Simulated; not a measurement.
# S4Be3O16, r2SCAN: a self-consistent calculation at fixed positions

Program: an electronic-structure code (development build), plane waves with its own PAW datasets. The cell is a crystal's, with a point defect. It was generated, and needn't be a real material.

## Input

Lengths are in Å, energies in eV and positions fractional. Keys for the starting density, mixing and convergence are left out.

```yaml
crystal:
  lattice:
    - [2.486077, 6.745685, 3.544674]
    - [6.782617, -1.998915, 3.496958]
    - [2.470832, 2.329099, -3.691976]
  atoms:
    - { symbol: S, position: [0.989192, 0.006034, 0.007976] }
    - { symbol: S, position: [0.997105, 0.508914, 0.522726] }
    - { symbol: S, position: [0.51631, 0.24241, 0.714769] }
    - { symbol: S, position: [0.493827, 0.753568, 0.256824] }
    - { symbol: Be, position: [0.375154, 0.432898, 0.306567] }
    - { symbol: Be, position: [0.86642, 0.185512, 0.574181] }
    - { symbol: Be, position: [0.872947, 0.690443, 0.02578] }
    - { symbol: O, position: [0.21177, 0.398072, 0.329435] }
    - { symbol: O, position: [0.176963, 0.910133, 0.809045] }
    - { symbol: O, position: [0.675506, 0.148731, 0.552299] }
    - { symbol: O, position: [0.665683, 0.664826, 0.105668] }
    - { symbol: O, position: [0.51877, 0.295234, 0.068059] }
    - { symbol: O, position: [0.479942, 0.818163, 0.560707] }
    - { symbol: O, position: [0.986849, 0.055892, 0.328947] }
    - { symbol: O, position: [0.974961, 0.582773, 0.791663] }
    - { symbol: O, position: [0.450415, 0.401267, 0.517443] }
    - { symbol: O, position: [0.462401, 0.902224, 0.065734] }
    - { symbol: O, position: [0.967387, 0.167903, 0.834164] }
    - { symbol: O, position: [0.959665, 0.654973, 0.38718] }
    - { symbol: O, position: [0.373559, 0.127356, 0.751243] }
    - { symbol: O, position: [0.384682, 0.641394, 0.269531] }
    - { symbol: O, position: [0.854681, 0.376326, 0.563073] }
    - { symbol: O, position: [0.896146, 0.89214, 0.035518] }
kpoints:
  mp_grid: { grid: [3, 3, 4], shift: [0.0, 0.0, 0.0] }
magnetization:
  spin_polarized: false
scf:
  occupations: { method: fermi_dirac }
  lower_state_search: "off"
hamiltonian:
  pseudopotentials: { kind: paw }
  xc: r2scan
basis:
  ecutwfc: 500
```

## Result

- Free energy: -12982.4671 eV per cell, -564.4551 eV per atom (its zero depends on the PAW datasets)
- Energy extrapolated to zero smearing: -12982.2688 eV per cell
- Valence electrons: 126
- k-points at the start of the run: 19
- Spin: not polarised

Electrons near each atom are the smooth valence density's integral over a sphere (radii in Å: S 1.32, Be 1.31, O 0.95). The spheres may overlap, only waves up to 11 Å⁻¹ are summed, and the values aren't ionic charges.

| Atom | Electrons |
|---|---|
| S 1 | 9.59 |
| S 2 | 9.22 |
| S 3 | 8.26 |
| S 4 | 10.29 |
| Be 5 | 6.85 |
| Be 6 | 5.02 |
| Be 7 | 4.32 |
| O 8 | 5.78 |
| O 9 | 5.64 |
| O 10 | 6.14 |
| O 11 | 6.10 |
| O 12 | 5.60 |
| O 13 | 5.67 |
| O 14 | 5.84 |
| O 15 | 6.21 |
| O 16 | 5.92 |
| O 17 | 5.72 |
| O 18 | 5.86 |
| O 19 | 6.13 |
| O 20 | 5.60 |
| O 21 | 6.14 |
| O 22 | 5.79 |
| O 23 | 6.31 |

Long-wave Fourier components of the smooth valence density, as its integral over the cell times exp(-iG·r), in electrons:

| h k l | d, Å | Re | Im |
|---|---|---|---|
| 0 1 0 | 7.615 | 1.36 | -0.45 |
| 1 0 0 | 7.553 | -0.90 | 1.92 |
| 1 1 0 | 6.235 | 2.95 | 1.25 |
| 0 0 1 | 4.880 | -6.29 | -1.20 |
| 1 -1 0 | 4.777 | 0.58 | -1.28 |
| 1 0 1 | 4.612 | -0.01 | 8.30 |
| 0 1 -1 | 4.265 | 1.87 | 0.75 |
| 1 1 1 | 4.101 | 4.44 | -7.32 |
| 0 1 1 | 3.969 | 32.1 | 20.1 |
| 1 2 0 | 3.823 | 32.4 | -19.1 |
| 0 2 0 | 3.808 | -3.10 | -1.62 |
| 1 -1 1 | 3.806 | 36.0 | -22.0 |
| 2 1 0 | 3.800 | 1.86 | 1.90 |
| 2 0 0 | 3.777 | 36.4 | 19.3 |

This state isn't known to be the ground state.
